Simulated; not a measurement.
# VRh2SnH, a composed functional: a self-consistent calculation at fixed positions

Program: an electronic-structure code (development build), plane waves with its own PAW datasets. The cell is a crystal's, with a point defect. It was generated, and needn't be a real material.

## Input

Lengths are in Å, energies in eV and positions fractional. Keys for the starting density, mixing and convergence are left out.

```yaml
crystal:
  lattice:
    - [0.003732, 3.28708, 3.279461]
    - [3.289021, 0.003498, 3.279696]
    - [3.292999, 3.291292, -0.00048]
  atoms:
    - { symbol: V, position: [0.462708, 0.550849, 0.508819] }
    - { symbol: Rh, position: [0.262649, 0.289624, 0.218235] }
    - { symbol: Rh, position: [0.791933, 0.739237, 0.74007] }
    - { symbol: Sn, position: [0.031531, 0.065755, 0.935939] }
    - { symbol: H, position: [0.667196, 0.848063, 0.371365] }
kpoints:
  mp_grid: { grid: [5, 5, 5], shift: [0.0, 0.0, 0.0] }
magnetization:
  spin_polarized: false
scf:
  occupations: { method: gaussian, width: 0.2787 }
  lower_state_search: "off"
hamiltonian:
  pseudopotentials: { kind: paw }
  xc: { exchange: slater, correlation: lda }
basis:
  ecutwfc: 420
```

## Result

- Free energy: -21312.4935 eV per cell, -4262.4987 eV per atom (its zero depends on the PAW datasets)
- Energy extrapolated to zero smearing: -21312.3640 eV per cell
- Valence electrons: 62
- k-points at the start of the run: 63
- Spin: not polarised

Electrons near each atom are the smooth valence density's integral over a sphere (radii in Å: V 1.40, Rh 1.40, Sn 1.40, H 0.66). The spheres may overlap, only waves up to 11 Å⁻¹ are summed, and the values aren't ionic charges.

| Atom | Electrons |
|---|---|
| V 1 | 12.09 |
| Rh 2 | 16.21 |
| Rh 3 | 16.31 |
| Sn 4 | 12.41 |
| H 5 | 0.69 |

Long-wave Fourier components of the smooth valence density, as the integral over the cell of the density times exp(-iG·r), in electrons:

| h k l | d, Å | Re | Im |
|---|---|---|---|
| 0 0 1 | 3.797 | 0.53 | 4.03 |
| 1 1 1 | 3.796 | 0.46 | -0.15 |
| 0 1 0 | 3.791 | -3.83 | 0.10 |
| 1 0 0 | 3.791 | 2.08 | -3.92 |
| 0 1 1 | 3.289 | -5.82 | -5.01 |
| 1 0 1 | 3.287 | -4.81 | 4.15 |
| 1 1 0 | 3.280 | -6.90 | 0.19 |
| 1 1 2 | 2.328 | 29.1 | -0.59 |
| 1 0 -1 | 2.323 | 27.0 | -7.05 |
| 1 -1 0 | 2.322 | 27.8 | 4.01 |
| 1 2 1 | 2.322 | 26.7 | -9.64 |
| 0 1 -1 | 2.322 | 25.8 | -9.92 |
| 2 1 1 | 2.322 | 27.5 | -6.59 |
| 0 1 2 | 1.984 | -0.36 | 4.65 |

This state isn't known to be the ground state.
